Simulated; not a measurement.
# W2O4, PBEsol +U: a self-consistent calculation at fixed positions

Program: an electronic-structure code (development build), plane waves with its own PAW datasets. The cell is a known structure type with other elements put in, at an estimated volume. It was generated, and needn't be a real material.

## Input

Lengths are in Å, energies in eV and positions fractional. Keys for the starting density, mixing and convergence are left out.

```yaml
crystal:
  lattice:
    - [4.65744534, 0.0, 0.0]
    - [0.0, 4.65744534, 0.0]
    - [0.0, 0.0, 3.0615795]
  atoms:
    - { symbol: W, position: [0.0, 0.0, 0.0], spin: 2.0 }
    - { symbol: W, position: [0.5, 0.5, 0.5], spin: 2.0 }
    - { symbol: O, position: [0.304, 0.304, 0.0] }
    - { symbol: O, position: [0.696, 0.696, 0.0] }
    - { symbol: O, position: [0.804, 0.196, 0.5] }
    - { symbol: O, position: [0.196, 0.804, 0.5] }
kpoints:
  mp_grid: { grid: [4, 4, 6], shift: [0.5, 0.5, 0.5] }
magnetization:
  spin_polarized: true
scf:
  occupations: { method: gaussian, width: 0.0242 }
hamiltonian:
  pseudopotentials: { kind: paw }
  xc: pbesol
  hubbard:
    projectors: all-electron-ortho-atomic
    sites: [{ species: W, l: d, u_eff: 2.39 }]
basis:
  ecutwfc: 420
```

## Result

- Free energy: -22751.7697 eV per cell, -3791.9616 eV per atom (its zero depends on the PAW datasets)
- Energy extrapolated to zero smearing: -22751.7697 eV per cell
- Valence electrons: 52
- k-points at the start of the run: 48 (the crystal's symmetry wasn't imposed)
- Spin: collinear
- Total spin moment of the cell: about 4.0 μB

Electrons near each atom are the smooth valence density's integral over a sphere (radii in Å: W 1.40, O 0.95). The spheres may overlap, only waves up to 11 Å⁻¹ are summed, and the values aren't ionic charges. The spin moments are the program's own, from other spheres that don't overlap.

| Atom | Electrons | Spin moment, μB |
|---|---|---|
| W 1 | 13.08 | 0.98 |
| W 2 | 13.08 | 0.98 |
| O 3 | 5.85 | 0.01 |
| O 4 | 5.85 | 0.01 |
| O 5 | 5.85 | 0.01 |
| O 6 | 5.85 | 0.01 |

Long-wave Fourier components of the smooth valence density, as its integral over the cell times exp(-iG·r), in electrons:

| h k l | d, Å | Re | Im |
|---|---|---|---|
| 1 1 0 | 3.293 | 18.0 | 0.00 |
| 1 -1 0 | 3.293 | 18.0 | 0.00 |
| 0 1 1 | 2.558 | 6.63 | 0.00 |
| 0 1 -1 | 2.558 | 6.63 | 0.00 |
| 1 0 1 | 2.558 | 6.63 | 0.00 |
| 1 0 -1 | 2.558 | 6.63 | 0.00 |
| 0 2 0 | 2.329 | -0.78 | 0.00 |
| 2 0 0 | 2.329 | -0.78 | 0.00 |
| 1 1 1 | 2.242 | -12.4 | 0.00 |
| 1 1 -1 | 2.242 | -12.4 | 0.00 |
| 1 -1 1 | 2.242 | 12.4 | 0.00 |
| 1 -1 -1 | 2.242 | 12.4 | 0.00 |
| 1 2 0 | 2.083 | 7.63 | 0.00 |
| 1 -2 0 | 2.083 | -7.63 | 0.00 |

This state isn't known to be the ground state.
